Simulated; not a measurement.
# N4Be3AlCa2, PBE: a self-consistent calculation at fixed positions

Program: an electronic-structure code (development build), plane waves with its own PAW datasets. The cell is a crystal's, with a point defect. It was generated, and needn't be a real material.

## Input

Lengths are in Å, energies in eV and positions fractional. Keys for the starting density, mixing and convergence are left out.

```yaml
crystal:
  lattice:
    - [-2.770478, 2.788853, 3.51192]
    - [2.648819, -2.815492, 3.435107]
    - [2.758076, 2.80309, -3.533455]
  atoms:
    - { symbol: "N", position: [0.342299, 0.842979, 0.180942] }
    - { symbol: "N", position: [0.816848, 0.647477, 0.48511] }
    - { symbol: "N", position: [0.668163, 0.174457, 0.835217] }
    - { symbol: "N", position: [0.177842, 0.327467, 0.499953] }
    - { symbol: Be, position: [0.903144, 0.389403, 0.266791] }
    - { symbol: Be, position: [0.369423, 0.120973, 0.489643] }
    - { symbol: Al, position: [0.109857, 0.622212, 0.753656] }
    - { symbol: Be, position: [0.608724, 0.879749, 0.506073] }
    - { symbol: Ca, position: [0.234179, 0.242303, 0.989829] }
    - { symbol: Ca, position: [0.758141, 0.753203, 0.003384] }
kpoints:
  mp_grid: { grid: [4, 4, 5], shift: [0.0, 0.5, 0.0] }
magnetization:
  spin_polarized: false
scf:
  occupations: { method: fermi_dirac }
  lower_state_search: "off"
hamiltonian:
  pseudopotentials: { kind: paw }
  xc: pbe
basis:
  ecutwfc: 420
```

## Result

- Free energy: -5991.9762 eV per cell, -599.1976 eV per atom (its zero depends on the PAW datasets)
- Energy extrapolated to zero smearing: -5991.9478 eV per cell
- Valence electrons: 49
- k-points at the start of the run: 40
- Spin: not polarised

Electrons near each atom are the smooth valence density's integral over a sphere (radii in Å: N 1.02, Be 1.31, Al 1.40, Ca 1.40). The spheres may overlap, only waves up to 11 Å⁻¹ are summed, and the values aren't ionic charges.

| Atom | Electrons |
|---|---|
| N 1 | 5.28 |
| N 2 | 5.19 |
| N 3 | 5.08 |
| N 4 | 5.22 |
| Be 5 | 4.21 |
| Be 6 | 4.51 |
| Al 7 | 5.08 |
| Be 8 | 4.23 |
| Ca 9 | 8.66 |
| Ca 10 | 8.65 |

Long-wave Fourier components of the smooth valence density, as its integral over the cell times exp(-iG·r), in electrons:

| h k l | d, Å | Re | Im |
|---|---|---|---|
| 0 1 -1 | 4.372 | -0.22 | 0.39 |
| 1 0 -1 | 4.341 | 1.02 | 0.10 |
| 1 0 0 | 4.339 | 0.60 | -0.10 |
| 0 1 0 | 4.193 | 0.03 | -0.40 |
| 1 -1 0 | 3.895 | 7.56 | -0.35 |
| 0 0 1 | 3.877 | 7.21 | -0.15 |
| 1 1 -1 | 3.472 | 6.27 | -0.05 |
| 1 -1 1 | 2.796 | 3.81 | 0.65 |
| 1 -1 -1 | 2.702 | 4.08 | -0.14 |
| 1 1 -2 | 2.627 | -14.3 | 0.19 |
| 2 0 -1 | 2.618 | -13.2 | -0.20 |
| 0 2 -1 | 2.566 | -13.7 | 0.62 |
| 1 1 0 | 2.547 | -13.7 | -1.39 |
| 0 1 -2 | 2.352 | -7.98 | -0.06 |

This state isn't known to be the ground state.
